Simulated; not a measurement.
# Mn2Hf4S8, a composed functional: a self-consistent calculation at fixed positions

Program: an electronic-structure code (development build), plane waves with its own PAW datasets. The cell is a known structure type with other elements put in, at an estimated volume. It was generated, and needn't be a real material.

## Input

Lengths are in Å, energies in eV and positions fractional. Keys for the starting density, mixing and convergence are left out.

```yaml
crystal:
  lattice:
    - [0.0, 5.382489, 5.382489]
    - [5.382489, 0.0, 5.382489]
    - [5.382489, 5.382489, 0.0]
  atoms:
    - { symbol: Mn, position: [0.0, 0.0, 0.0] }
    - { symbol: Mn, position: [0.25, 0.25, 0.25] }
    - { symbol: Hf, position: [0.625, 0.625, 0.625] }
    - { symbol: Hf, position: [0.125, 0.625, 0.625] }
    - { symbol: Hf, position: [0.625, 0.625, 0.125] }
    - { symbol: Hf, position: [0.625, 0.125, 0.625] }
    - { symbol: S, position: [0.373, 0.373, 0.373] }
    - { symbol: S, position: [0.369, 0.877, 0.877] }
    - { symbol: S, position: [0.373, 0.373, 0.881] }
    - { symbol: S, position: [0.877, 0.369, 0.877] }
    - { symbol: S, position: [0.881, 0.373, 0.373] }
    - { symbol: S, position: [0.877, 0.877, 0.877] }
    - { symbol: S, position: [0.373, 0.881, 0.373] }
    - { symbol: S, position: [0.877, 0.877, 0.369] }
kpoints:
  mp_grid: { grid: [3, 3, 3], shift: [0.0, 0.0, 0.0] }
magnetization:
  spin_polarized: false
scf:
  occupations: { method: methfessel_paxton, width: 0.1095 }
  lower_state_search: "off"
hamiltonian:
  pseudopotentials: { kind: paw }
  xc: { exchange: b88, correlation: pbe }
basis:
  ecutwfc: 420
```

## Result

- Free energy: -78094.9991 eV per cell, -5578.2142 eV per atom (its zero depends on the PAW datasets)
- Energy extrapolated to zero smearing: -78094.9946 eV per cell
- Valence electrons: 182
- k-points at the start of the run: 4
- Spin: not polarised

Electrons near each atom are the smooth valence density's integral over a sphere (radii in Å: Mn 1.40, Hf 1.40, S 1.32). The spheres may overlap, only waves up to 11 Å⁻¹ are summed, and the values aren't ionic charges.

| Atom | Electrons |
|---|---|
| Mn 1 | 14.61 |
| Mn 2 | 14.61 |
| Hf 3 | 23.72 |
| Hf 4 | 23.72 |
| Hf 5 | 23.72 |
| Hf 6 | 23.72 |
| S 7 | 5.41 |
| S 8 | 5.41 |
| S 9 | 5.41 |
| S 10 | 5.41 |
| S 11 | 5.41 |
| S 12 | 5.41 |
| S 13 | 5.41 |
| S 14 | 5.41 |

Long-wave Fourier components of the smooth valence density, as its integral over the cell times exp(-iG·r), in electrons:

| h k l | d, Å | Re | Im |
|---|---|---|---|
| 0 0 1 | 6.215 | -18.6 | 18.6 |
| 0 1 0 | 6.215 | -18.6 | 18.6 |
| 1 0 0 | 6.215 | -18.6 | 18.6 |
| 1 1 1 | 6.215 | -18.6 | -18.6 |
| 0 1 -1 | 3.806 | 23.5 | 0.00 |
| 1 0 -1 | 3.806 | 23.5 | 0.00 |
| 1 1 2 | 3.806 | 23.5 | 0.00 |
| 1 2 1 | 3.806 | 23.5 | 0.00 |
| 1 -1 0 | 3.806 | 23.5 | 0.00 |
| 2 1 1 | 3.806 | 23.5 | 0.00 |
| 0 1 2 | 3.246 | 36.6 | 36.6 |
| 0 2 1 | 3.246 | 36.6 | 36.6 |
| 1 0 2 | 3.246 | 36.6 | 36.6 |
| 1 1 -1 | 3.246 | 36.6 | -36.6 |

This state isn't known to be the ground state.
